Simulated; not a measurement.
# Br6Cs2Sn, r2SCAN: a self-consistent calculation at fixed positions

Program: an electronic-structure code (development build), plane waves with its own PAW datasets. The cell is a known structure type with other elements put in, then strained and with its atoms displaced. It was generated, and needn't be a real material.

## Input

Lengths are in Å, energies in eV and positions fractional. Keys for the starting density, mixing and convergence are left out.

```yaml
crystal:
  lattice:
    - [-0.066197, 5.493357, 5.749835]
    - [5.654889, -0.240905, 5.924543]
    - [5.304422, 5.317598, 0.109562]
  atoms:
    - { symbol: Br, position: [0.757183, 0.242773, 0.256618] }
    - { symbol: Br, position: [0.25436, 0.745936, 0.25052] }
    - { symbol: Br, position: [0.241213, 0.745159, 0.763713] }
    - { symbol: Br, position: [0.738911, 0.247681, 0.752774] }
    - { symbol: Br, position: [0.256269, 0.248945, 0.754035] }
    - { symbol: Br, position: [0.746044, 0.755065, 0.247639] }
    - { symbol: Cs, position: [0.251758, 0.251476, 0.262573] }
    - { symbol: Cs, position: [0.760878, 0.737313, 0.752482] }
    - { symbol: Sn, position: [0.001495, 0.005559, 0.0065] }
kpoints:
  mp_grid: { grid: [3, 3, 3], shift: [0.0, 0.5, 0.5] }
magnetization:
  spin_polarized: false
scf:
  occupations: { method: fermi_dirac }
  lower_state_search: "off"
hamiltonian:
  pseudopotentials: { kind: paw }
  xc: r2scan
basis:
  ecutwfc: 500
```

## Result

- Free energy: -34179.7964 eV per cell, -3797.7552 eV per atom (its zero depends on the PAW datasets)
- Energy extrapolated to zero smearing: -34179.7942 eV per cell
- Valence electrons: 74
- k-points at the start of the run: 14
- Spin: not polarised

Electrons near each atom are the smooth valence density's integral over a sphere (radii in Å: Br 1.40, Cs 1.40, Sn 1.40). The spheres may overlap, only waves up to 11 Å⁻¹ are summed, and the values aren't ionic charges.

| Atom | Electrons |
|---|---|
| Br 1 | 6.03 |
| Br 2 | 6.03 |
| Br 3 | 6.02 |
| Br 4 | 6.01 |
| Br 5 | 6.02 |
| Br 6 | 6.02 |
| Cs 7 | 6.67 |
| Cs 8 | 6.67 |
| Sn 9 | 11.85 |

Long-wave Fourier components of the smooth valence density, as the integral over the cell of the density times exp(-iG·r), in electrons:

| h k l | d, Å | Re | Im |
|---|---|---|---|
| 0 1 0 | 6.767 | 11.7 | -0.39 |
| 1 0 0 | 6.499 | 12.0 | -0.12 |
| 1 1 1 | 6.378 | 11.5 | -0.96 |
| 0 0 1 | 6.217 | 12.0 | -0.46 |
| 1 1 0 | 5.777 | 9.76 | 0.70 |
| 1 0 1 | 5.514 | 9.78 | -0.38 |
| 0 1 1 | 5.496 | 9.84 | -0.52 |
| 1 2 1 | 4.085 | 10.3 | -0.73 |
| 1 -1 0 | 4.047 | 10.4 | -0.13 |
| 0 1 -1 | 4.006 | 10.2 | 1.48 |
| 2 1 1 | 3.971 | 10.1 | -2.07 |
| 1 0 -1 | 3.886 | 10.1 | 0.08 |
| 1 1 2 | 3.754 | 9.78 | -1.77 |
| 1 2 0 | 3.537 | 9.48 | -0.68 |

This state isn't known to be the ground state.
